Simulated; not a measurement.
# Bi4I4S4, PBE: a self-consistent calculation at fixed positions

Program: an electronic-structure code (development build), plane waves with its own PAW datasets. The cell is a known structure type with other elements put in, then strained and with its atoms displaced. It was generated, and needn't be a real material.

## Input

Lengths are in Å, energies in eV and positions fractional. Keys for the starting density, mixing and convergence are left out.

```yaml
crystal:
  lattice:
    - [8.374692, 0.096089, -0.099649]
    - [0.046632, 3.955242, 0.051383]
    - [-0.12116, 0.128734, 10.368872]
  atoms:
    - { symbol: Bi, position: [0.858897, 0.208352, 0.382497] }
    - { symbol: Bi, position: [0.658642, 0.793822, 0.894944] }
    - { symbol: Bi, position: [0.388931, 0.195139, 0.112822] }
    - { symbol: Bi, position: [0.128926, 0.634204, 0.636134] }
    - { symbol: I, position: [0.034598, 0.688195, 0.220226] }
    - { symbol: I, position: [0.49935, 0.189248, 0.703841] }
    - { symbol: I, position: [0.50006, 0.797949, 0.333372] }
    - { symbol: I, position: [0.98354, 0.195114, 0.845289] }
    - { symbol: S, position: [0.17048, 0.21655, 0.464564] }
    - { symbol: S, position: [0.333545, 0.689701, 0.966378] }
    - { symbol: S, position: [0.657408, 0.251667, 0.047766] }
    - { symbol: S, position: [0.835, 0.771357, 0.558998] }
kpoints:
  mp_grid: { grid: [2, 5, 2], shift: [0.0, 0.5, 0.0] }
magnetization:
  spin_polarized: false
scf:
  occupations: { method: fermi_dirac }
  lower_state_search: "off"
hamiltonian:
  pseudopotentials: { kind: paw }
  xc: pbe
basis:
  ecutwfc: 420
```

## Result

- Free energy: -83247.7763 eV per cell, -6937.3147 eV per atom (its zero depends on the PAW datasets)
- Energy extrapolated to zero smearing: -83247.7760 eV per cell
- Valence electrons: 152
- k-points at the start of the run: 12
- Spin: not polarised

Electrons near each atom are the smooth valence density's integral over a sphere (radii in Å: Bi 1.40, I 1.40, S 1.32). The spheres may overlap, only waves up to 11 Å⁻¹ are summed, and the values aren't ionic charges.

| Atom | Electrons |
|---|---|
| Bi 1 | 12.72 |
| Bi 2 | 12.81 |
| Bi 3 | 12.95 |
| Bi 4 | 12.75 |
| I 5 | 15.14 |
| I 6 | 15.14 |
| I 7 | 15.14 |
| I 8 | 15.11 |
| S 9 | 5.30 |
| S 10 | 5.38 |
| S 11 | 5.56 |
| S 12 | 5.33 |

Long-wave Fourier components of the smooth valence density, as its integral over the cell times exp(-iG·r), in electrons:

| h k l | d, Å | Re | Im |
|---|---|---|---|
| 0 0 1 | 10.364 | 1.67 | -0.12 |
| 1 0 0 | 8.371 | -0.65 | 1.22 |
| 1 0 -1 | 6.590 | -8.38 | 0.69 |
| 1 0 1 | 6.437 | -14.4 | 1.78 |
| 0 0 2 | 5.182 | -17.3 | 10.4 |
| 1 0 -2 | 4.454 | 23.7 | -0.91 |
| 1 0 2 | 4.359 | -28.6 | 9.02 |
| 2 0 0 | 4.186 | 37.0 | -2.10 |
| 0 1 0 | 3.954 | 9.64 | -1.97 |
| 2 0 -1 | 3.914 | -15.5 | 2.68 |
| 2 0 1 | 3.849 | 14.3 | -2.67 |
| 0 1 1 | 3.726 | 16.5 | -2.52 |
| 0 1 -1 | 3.663 | -11.0 | -5.99 |
| 1 1 0 | 3.608 | -11.4 | 9.27 |

This state isn't known to be the ground state.
